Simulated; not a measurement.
# Gd2Pd2, PBE: a self-consistent calculation at fixed positions

Program: an electronic-structure code (development build), plane waves with its own PAW datasets. The cell matches entry 1522695 of the Crystallography Open Database, at 1.022 times its volume per atom.

## Input

Lengths are in Å, energies in eV and positions fractional. Keys for the starting density, mixing and convergence are left out.

```yaml
crystal:
  lattice:
    - [1.88140603, 5.31285696, 0.0]
    - [1.88140603, -5.31285696, 0.0]
    - [0.0, 0.0, -4.58063952]
  atoms:
    - { symbol: Gd, position: [0.14, 0.86, 0.75], spin: 7, spin_axis: [0.14928, 0.42156, -0.89443] }
    - { symbol: Gd, position: [0.86, 0.14, 0.25], spin: 7, spin_axis: [0.14928, 0.42156, 0.89443] }
    - { symbol: Pd, position: [0.415, 0.585, 0.75], spin: 1, spin_axis: [0.14928, 0.42156, -0.89443] }
    - { symbol: Pd, position: [0.585, 0.415, 0.25], spin: 1, spin_axis: [0.14928, 0.42156, 0.89443] }
kpoints:
  mp_grid: { grid: [5, 5, 4], shift: [0.0, 0.0, 0.0] }
magnetization:
  noncollinear: true
  spin_orbit: false
scf:
  occupations: { method: gaussian, width: 0.0631 }
hamiltonian:
  pseudopotentials: { kind: paw }
  xc: pbe
basis:
  ecutwfc: 420
```

## Result

- Free energy: -32613.5933 eV per cell, -8153.3983 eV per atom (its zero depends on the PAW datasets)
- Energy extrapolated to zero smearing: -32613.5889 eV per cell
- Valence electrons: 72
- k-points at the start of the run: 27
- Spin: spinor wavefunctions
- Total spin moment of the cell: about (0.4, 1.1, 0.0) μB

Electrons near each atom are the smooth valence density's integral over a sphere (radii in Å: Gd 1.40, Pd 1.40). The spheres may overlap, only waves up to 11 Å⁻¹ are summed, and the values aren't ionic charges. The spin moments are the program's own, under a smooth weight round each atom that overlaps its neighbours', so an atom can show some of a neighbour's spin and they needn't add up to the total.

| Atom | Electrons | Spin moment (x, y, z), μB |
|---|---|---|
| Gd 1 | 15.72 | 0.18, 0.50, -6.65 |
| Gd 2 | 15.72 | 0.18, 0.50, 6.65 |
| Pd 3 | 17.34 | 0.00, 0.00, 0.00 |
| Pd 4 | 17.34 | 0.00, 0.00, 0.00 |

Long-wave Fourier components of the smooth valence density, as its integral over the cell times exp(-iG·r), in electrons:

| h k l | d, Å | Re | Im |
|---|---|---|---|
| 1 -1 0 | 5.313 | 9.52 | 0.00 |
| 0 1 0 | 3.547 | -7.50 | 0.00 |
| 1 0 0 | 3.547 | -7.50 | 0.00 |
| 1 -1 1 | 3.469 | 0.17 | 0.00 |
| 1 -1 -1 | 3.469 | -0.17 | 0.00 |
| 0 1 1 | 2.804 | -26.3 | 0.00 |
| 0 1 -1 | 2.804 | 26.3 | 0.00 |
| 1 0 1 | 2.804 | 26.3 | 0.00 |
| 1 0 -1 | 2.804 | -26.3 | 0.00 |
| 2 -2 0 | 2.656 | -28.6 | 0.00 |
| 1 -2 0 | 2.579 | -15.1 | 0.00 |
| 2 -1 0 | 2.579 | -15.1 | 0.00 |
| 2 -2 1 | 2.298 | -20.8 | 0.00 |
| 2 -2 -1 | 2.298 | 20.8 | 0.00 |

A later search on this cell and these settings reached a state 4.4 meV per atom lower, so the state above isn't the ground state.
